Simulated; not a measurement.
# S4Ba2Li2, a composed functional: a self-consistent calculation at fixed positions

Program: an electronic-structure code (development build), plane waves with its own PAW datasets. The cell is a known structure type with other elements put in, at an estimated volume. It was generated, and needn't be a real material.

## Input

Lengths are in Å, energies in eV and positions fractional. Keys for the starting density, mixing and convergence are left out.

```yaml
crystal:
  lattice:
    - [3.212601, 5.148005, 0.0]
    - [3.212601, -5.148005, 0.0]
    - [0.0, 0.0, -5.327261]
  atoms:
    - { symbol: S, position: [0.33, 0.17, 0.75] }
    - { symbol: S, position: [0.67, 0.83, 0.25] }
    - { symbol: S, position: [0.17, 0.33, 0.25] }
    - { symbol: S, position: [0.83, 0.67, 0.75] }
    - { symbol: Ba, position: [0.345, 0.655, 0.75] }
    - { symbol: Ba, position: [0.655, 0.345, 0.25] }
    - { symbol: Li, position: [0.0, 0.0, 0.0] }
    - { symbol: Li, position: [0.0, 0.0, 0.5] }
kpoints:
  mp_grid: { grid: [4, 4, 4], shift: [0.0, 0.0, 0.0] }
magnetization:
  spin_polarized: false
scf:
  occupations: { method: gaussian, width: 0.1312 }
  lower_state_search: "off"
hamiltonian:
  pseudopotentials: { kind: paw }
  xc:
    exchange: { pbe: { weight: 1.0, kappa: 0.796, mu: 0.213 } }
    correlation: pbe
basis:
  ecutwfc: 420
```

## Result

- Free energy: -15906.9853 eV per cell, -1988.3732 eV per atom (its zero depends on the PAW datasets)
- Energy extrapolated to zero smearing: -15906.9536 eV per cell
- Valence electrons: 50
- k-points at the start of the run: 21
- Spin: not polarised

Electrons near each atom are the smooth valence density's integral over a sphere (radii in Å: S 1.32, Ba 1.40, Li 1.40). The spheres may overlap, only waves up to 11 Å⁻¹ are summed, and the values aren't ionic charges.

| Atom | Electrons |
|---|---|
| S 1 | 5.33 |
| S 2 | 5.33 |
| S 3 | 5.33 |
| S 4 | 5.33 |
| Ba 5 | 7.44 |
| Ba 6 | 7.44 |
| Li 7 | 3.51 |
| Li 8 | 3.51 |

Long-wave Fourier components of the smooth valence density, as its integral over the cell times exp(-iG·r), in electrons:

| h k l | d, Å | Re | Im |
|---|---|---|---|
| 0 1 0 | 5.451 | -2.87 | 0.00 |
| 1 0 0 | 5.451 | -2.87 | 0.00 |
| 1 -1 0 | 5.148 | 10.0 | 0.00 |
| 0 1 1 | 3.810 | -8.31 | 0.00 |
| 0 1 -1 | 3.810 | 8.31 | 0.00 |
| 1 0 1 | 3.810 | 8.31 | 0.00 |
| 1 0 -1 | 3.810 | -8.31 | 0.00 |
| 1 -1 1 | 3.702 | 3.40 | 0.00 |
| 1 -1 -1 | 3.702 | -3.40 | 0.00 |
| 1 1 0 | 3.213 | -0.48 | 0.00 |
| 1 -2 0 | 3.027 | 10.7 | 0.00 |
| 2 -1 0 | 3.027 | 10.7 | 0.00 |
| 0 2 0 | 2.725 | -3.27 | 0.00 |
| 2 0 0 | 2.725 | -3.27 | 0.00 |

This state isn't known to be the ground state.
